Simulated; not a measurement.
# Zn6P2, revPBE: a self-consistent calculation at fixed positions

Program: an electronic-structure code (development build), plane waves with its own PAW datasets. The cell is a known structure type with other elements put in, at an estimated volume. It was generated, and needn't be a real material.

## Input

Lengths are in Å, energies in eV and positions fractional. Keys for the starting density, mixing and convergence are left out.

```yaml
crystal:
  lattice:
    - [4.476515, 0.0, 0.0]
    - [-2.238257, 3.876781, 0.0]
    - [0.0, 0.0, 7.999629]
  atoms:
    - { symbol: Zn, position: [0.0, 0.0, 0.25] }
    - { symbol: Zn, position: [0.0, 0.0, 0.75] }
    - { symbol: Zn, position: [0.3333, 0.6667, 0.5839] }
    - { symbol: Zn, position: [0.6666, 0.3333, 0.0839] }
    - { symbol: Zn, position: [0.3333, 0.6667, 0.9161] }
    - { symbol: Zn, position: [0.6667, 0.3334, 0.4161] }
    - { symbol: P, position: [0.3333, 0.6667, 0.25] }
    - { symbol: P, position: [0.6666, 0.3333, 0.75] }
kpoints:
  mp_grid: { grid: [5, 5, 3], shift: [0.0, 0.0, 0.5] }
magnetization:
  spin_polarized: false
scf:
  occupations: { method: fermi_dirac }
  lower_state_search: "off"
hamiltonian:
  pseudopotentials: { kind: paw }
  xc: revpbe
basis:
  ecutwfc: 420
```

## Result

- Free energy: -21451.1863 eV per cell, -2681.3983 eV per atom (its zero depends on the PAW datasets)
- Energy extrapolated to zero smearing: -21451.1129 eV per cell
- Valence electrons: 82
- k-points at the start of the run: 38
- Spin: not polarised

Electrons near each atom are the smooth valence density's integral over a sphere (radii in Å: Zn 1.40, P 1.39). The spheres may overlap, only waves up to 11 Å⁻¹ are summed, and the values aren't ionic charges.

| Atom | Electrons |
|---|---|
| Zn 1 | 11.16 |
| Zn 2 | 11.16 |
| Zn 3 | 11.12 |
| Zn 4 | 11.12 |
| Zn 5 | 11.12 |
| Zn 6 | 11.12 |
| P 7 | 4.36 |
| P 8 | 4.36 |

Long-wave Fourier components of the smooth valence density, as its integral over the cell times exp(-iG·r), in electrons:

| h k l | d, Å | Re | Im |
|---|---|---|---|
| 0 0 2 | 4.000 | -5.76 | 0.00 |
| 0 1 0 | 3.877 | -2.72 | 0.00 |
| 1 0 0 | 3.877 | -2.72 | 0.00 |
| 1 -1 0 | 3.877 | -2.73 | -0.01 |
| 0 1 1 | 3.489 | -11.8 | 0.00 |
| 0 1 -1 | 3.489 | 11.8 | 0.00 |
| 1 0 1 | 3.489 | 11.8 | 0.00 |
| 1 0 -1 | 3.489 | -11.8 | 0.00 |
| 1 -1 1 | 3.489 | -11.8 | 0.00 |
| 1 -1 -1 | 3.489 | 11.8 | 0.00 |
| 0 1 2 | 2.784 | -22.6 | 0.00 |
| 0 1 -2 | 2.784 | -22.6 | 0.01 |
| 1 0 2 | 2.784 | -22.6 | 0.00 |
| 1 0 -2 | 2.784 | -22.6 | 0.00 |

This state isn't known to be the ground state.
